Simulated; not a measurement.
# C2H2, BLYP: a self-consistent calculation at fixed positions

Program: an electronic-structure code (development build), plane waves with its own PAW datasets. The system is an isolated atom, molecule or cluster in a periodic box.

## Input

Lengths are in Å, energies in eV and positions fractional. Keys for the starting density, mixing and convergence are left out.

```yaml
crystal:
  lattice:
    - [12.839724, 0.0, 0.0]
    - [0.0, 13.054515, 0.0]
    - [0.0, 0.0, 14.793828]
  atoms:
    - { symbol: C, position: [0.521349699, 0.486446984, 0.534772643] }
    - { symbol: C, position: [0.492409819, 0.511964062, 0.457959975] }
    - { symbol: H, position: [0.5383802, 0.454024587, 0.599355174] }
    - { symbol: H, position: [0.4616198, 0.545975413, 0.400644826] }
kpoints:
  mp_grid: { grid: [1, 1, 1], shift: [0.0, 0.0, 0.0] }
magnetization:
  spin_polarized: false
scf:
  occupations: { method: fermi_dirac }
  lower_state_search: "off"
hamiltonian:
  pseudopotentials: { kind: paw }
  xc: blyp
basis:
  ecutwfc: 420
```

## Result

- Free energy: -533.4876 eV per cell, -133.3719 eV per atom (its zero depends on the PAW datasets)
- Energy extrapolated to zero smearing: -533.4876 eV per cell
- Valence electrons: 10
- k-points at the start of the run: 1
- Spin: not polarised

Electrons near each atom are the smooth valence density's integral over a sphere (radii in Å: C 1.06, H 0.66). The spheres may overlap, only waves up to 11 Å⁻¹ are summed, and the values aren't ionic charges.

| Atom | Electrons |
|---|---|
| C 1 | 4.39 |
| C 2 | 4.42 |
| H 3 | 0.86 |
| H 4 | 0.90 |

Long-wave Fourier components of the smooth valence density, as its integral over the cell times exp(-iG·r), in electrons:

| h k l | d, Å | Re | Im |
|---|---|---|---|
| 0 0 1 | 14.794 | -9.24 | -0.18 |
| 0 1 0 | 13.055 | -9.59 | -0.04 |
| 1 0 0 | 12.840 | -9.58 | 0.35 |
| 0 1 1 | 9.788 | 9.25 | 0.22 |
| 0 1 -1 | 9.788 | 8.48 | -0.14 |
| 1 0 1 | 9.697 | 8.49 | -0.15 |
| 1 0 -1 | 9.697 | 9.22 | -0.52 |
| 1 1 0 | 9.154 | 9.35 | -0.30 |
| 1 -1 0 | 9.154 | 9.04 | -0.37 |
| 1 1 1 | 7.784 | -8.66 | 0.11 |
| 1 1 -1 | 7.784 | -8.61 | 0.45 |
| 1 -1 1 | 7.784 | -7.65 | 0.17 |
| 1 -1 -1 | 7.784 | -9.09 | 0.54 |
| 0 0 2 | 7.397 | 7.22 | 0.31 |

This state isn't known to be the ground state.
